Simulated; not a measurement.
# GeS4SrLi2, PBE: a self-consistent calculation at fixed positions

Program: an electronic-structure code (development build), plane waves with its own PAW datasets. The cell matches entry 1550651 of the Crystallography Open Database, at 1.016 times its volume per atom.

## Input

Lengths are in Å, energies in eV and positions fractional. Keys for the starting density, mixing and convergence are left out.

```yaml
crystal:
  lattice:
    - [-3.288318, 3.288318, 3.896018]
    - [3.288318, -3.288318, 3.896018]
    - [3.288318, 3.288318, -3.896018]
  atoms:
    - { symbol: Ge, position: [0.5, 0.5, 0.0] }
    - { symbol: S, position: [0.14205, 0.53335, 0.0] }
    - { symbol: S, position: [0.46665, 0.46665, 0.6087] }
    - { symbol: S, position: [0.53335, 0.14205, 0.0] }
    - { symbol: S, position: [0.85795, 0.85795, 0.3913] }
    - { symbol: Sr, position: [0.0, 0.0, 0.0] }
    - { symbol: Li, position: [0.75, 0.25, 0.5] }
    - { symbol: Li, position: [0.25, 0.75, 0.5] }
kpoints:
  mp_grid: { grid: [4, 4, 4], shift: [0.0, 0.0, 0.0] }
magnetization:
  spin_polarized: false
scf:
  occupations: { method: cold, width: 0.2586 }
  lower_state_search: "off"
hamiltonian:
  pseudopotentials: { kind: paw }
  xc: pbe
basis:
  ecutwfc: 420
```

## Result

- Free energy: -11866.8839 eV per cell, -1483.3605 eV per atom (its zero depends on the PAW datasets)
- Energy extrapolated to zero smearing: -11866.8839 eV per cell
- Valence electrons: 54
- k-points at the start of the run: 13
- Spin: not polarised

Electrons near each atom are the smooth valence density's integral over a sphere (radii in Å: Ge 1.40, S 1.32, Sr 1.40, Li 1.40). The spheres may overlap, only waves up to 11 Å⁻¹ are summed, and the values aren't ionic charges.

| Atom | Electrons |
|---|---|
| Ge 1 | 13.42 |
| S 2 | 5.40 |
| S 3 | 5.40 |
| S 4 | 5.40 |
| S 5 | 5.40 |
| Sr 6 | 7.96 |
| Li 7 | 2.80 |
| Li 8 | 2.80 |

Long-wave Fourier components of the smooth valence density, as its integral over the cell times exp(-iG·r), in electrons:

| h k l | d, Å | Re | Im |
|---|---|---|---|
| 0 1 0 | 5.026 | -7.92 | 0.00 |
| 0 1 -1 | 5.026 | -7.92 | 0.00 |
| 1 0 0 | 5.026 | -7.92 | 0.00 |
| 1 0 -1 | 5.026 | -7.92 | 0.00 |
| 0 0 1 | 4.650 | 15.7 | 0.00 |
| 1 -1 0 | 4.650 | 15.7 | 0.00 |
| 1 1 -1 | 3.896 | 5.71 | 0.00 |
| 1 -1 1 | 3.288 | 9.40 | 0.00 |
| 1 -1 -1 | 3.288 | 9.40 | 0.00 |
| 0 2 -1 | 2.986 | 17.3 | -8.46 |
| 1 1 0 | 2.986 | 17.3 | 8.46 |
| 1 1 -2 | 2.986 | 17.3 | 8.46 |
| 2 0 -1 | 2.986 | 17.3 | -8.46 |
| 0 1 1 | 2.752 | -3.70 | -4.70 |

This state isn't known to be the ground state.
